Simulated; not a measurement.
# Os2Si2Ce, PBE: a self-consistent calculation at fixed positions

Program: an electronic-structure code (development build), plane waves with its own PAW datasets. The cell is a known structure type with other elements put in, then strained and with its atoms displaced. It was generated, and needn't be a real material.

## Input

Lengths are in Å, energies in eV and positions fractional. Keys for the starting density, mixing and convergence are left out.

```yaml
crystal:
  lattice:
    - [0.003131, 4.189055, 0.035972]
    - [4.270013, 0.003131, 0.030989]
    - [2.10031, 2.054001, -4.902126]
  atoms:
    - { symbol: Os, position: [0.744459, 0.2935, 0.484123] }
    - { symbol: Os, position: [0.246297, 0.75206, 0.532407] }
    - { symbol: Si, position: [0.382201, 0.338625, 0.289957] }
    - { symbol: Si, position: [0.65574, 0.673811, 0.739486] }
    - { symbol: Ce, position: [0.998692, 0.011101, 0.976979] }
kpoints:
  mp_grid: { grid: [5, 5, 4], shift: [0.5, 0.0, 0.0] }
magnetization:
  spin_polarized: false
scf:
  occupations: { method: fermi_dirac }
  lower_state_search: "off"
hamiltonian:
  pseudopotentials: { kind: paw }
  xc: pbe
basis:
  ecutwfc: 420
```

## Result

- Free energy: -30618.9022 eV per cell, -6123.7804 eV per atom (its zero depends on the PAW datasets)
- Energy extrapolated to zero smearing: -30618.8110 eV per cell
- Valence electrons: 52
- k-points at the start of the run: 51
- Spin: not polarised

Electrons near each atom are the smooth valence density's integral over a sphere (radii in Å: Os 1.40, Si 1.40, Ce 1.40). The spheres may overlap, only waves up to 11 Å⁻¹ are summed, and the values aren't ionic charges.

| Atom | Electrons |
|---|---|
| Os 1 | 15.17 |
| Os 2 | 15.17 |
| Si 3 | 4.23 |
| Si 4 | 4.05 |
| Ce 5 | 9.34 |

Long-wave Fourier components of the smooth valence density, as its integral over the cell times exp(-iG·r), in electrons:

| h k l | d, Å | Re | Im |
|---|---|---|---|
| 0 0 1 | 4.935 | -18.2 | 2.58 |
| 0 1 0 | 3.940 | 1.77 | 0.05 |
| 0 1 1 | 3.898 | 3.08 | 1.02 |
| 1 0 0 | 3.880 | 3.98 | 0.36 |
| 1 0 1 | 3.832 | 7.63 | 1.43 |
| 1 1 1 | 2.992 | -11.4 | 2.84 |
| 1 -1 0 | 2.988 | -11.1 | -2.99 |
| 0 1 -1 | 2.624 | 9.05 | -1.06 |
| 1 0 -1 | 2.609 | 2.33 | -0.71 |
| 0 1 2 | 2.588 | 6.83 | -0.15 |
| 1 1 0 | 2.584 | 18.0 | -1.82 |
| 1 0 2 | 2.566 | -0.45 | 0.96 |
| 1 -1 -1 | 2.558 | 18.0 | 3.19 |
| 1 -1 1 | 2.554 | 17.0 | 2.59 |

This state isn't known to be the ground state.
